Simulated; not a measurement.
# BaPtGe3, PBE: a self-consistent calculation at fixed positions

Program: an electronic-structure code (development build), plane waves with its own PAW datasets. The cell matches entry 8102935 of the Crystallography Open Database, at 0.976 times its volume per atom.

## Input

Lengths are in Å, energies in eV and positions fractional. Keys for the starting density, mixing and convergence are left out.

```yaml
crystal:
  lattice:
    - [0.0, 4.52639, 0.0]
    - [4.52639, 0.0, 0.0]
    - [2.263195, 2.263195, -5.075327]
  atoms:
    - { symbol: Ba, position: [0.0, 0.0, 0.0] }
    - { symbol: Pt, position: [0.6479, 0.6479, 0.7042] }
    - { symbol: Ge, position: [0.4004, 0.4004, 0.1992] }
    - { symbol: Ge, position: [0.7537, 0.2537, 0.4926] }
    - { symbol: Ge, position: [0.2537, 0.7537, 0.4926] }
kpoints:
  mp_grid: { grid: [4, 4, 4], shift: [0.0, 0.0, 0.5] }
magnetization:
  spin_polarized: false
scf:
  occupations: { method: fermi_dirac }
  lower_state_search: "off"
hamiltonian:
  pseudopotentials: { kind: paw }
  xc: pbe
basis:
  ecutwfc: 420
```

## Result

- Free energy: -31360.7324 eV per cell, -6272.1465 eV per atom (its zero depends on the PAW datasets)
- Energy extrapolated to zero smearing: -31360.7086 eV per cell
- Valence electrons: 70
- k-points at the start of the run: 11
- Spin: not polarised

Electrons near each atom are the smooth valence density's integral over a sphere (radii in Å: Ba 1.40, Pt 1.40, Ge 1.40). The spheres may overlap, only waves up to 11 Å⁻¹ are summed, and the values aren't ionic charges.

| Atom | Electrons |
|---|---|
| Ba 1 | 7.36 |
| Pt 2 | 17.20 |
| Ge 3 | 13.07 |
| Ge 4 | 13.09 |
| Ge 5 | 13.09 |

Long-wave Fourier components of the smooth valence density, as its integral over the cell times exp(-iG·r), in electrons:

| h k l | d, Å | Re | Im |
|---|---|---|---|
| 0 0 1 | 5.075 | -17.9 | 1.80 |
| 0 1 0 | 4.134 | -11.9 | 4.39 |
| 0 1 1 | 4.134 | -11.9 | -4.39 |
| 1 0 0 | 4.134 | -11.9 | 4.39 |
| 1 0 1 | 4.134 | -11.9 | -4.39 |
| 1 1 1 | 3.201 | 5.27 | 0.00 |
| 1 -1 0 | 3.201 | 5.27 | 0.00 |
| 0 1 2 | 2.710 | 14.7 | 5.30 |
| 0 1 -1 | 2.710 | 14.7 | -5.30 |
| 1 0 2 | 2.710 | 14.7 | 5.30 |
| 1 0 -1 | 2.710 | 14.7 | -5.30 |
| 1 1 0 | 2.707 | 20.9 | -1.57 |
| 1 1 2 | 2.707 | 20.9 | 1.57 |
| 1 -1 1 | 2.707 | 20.9 | 1.57 |

This state isn't known to be the ground state.
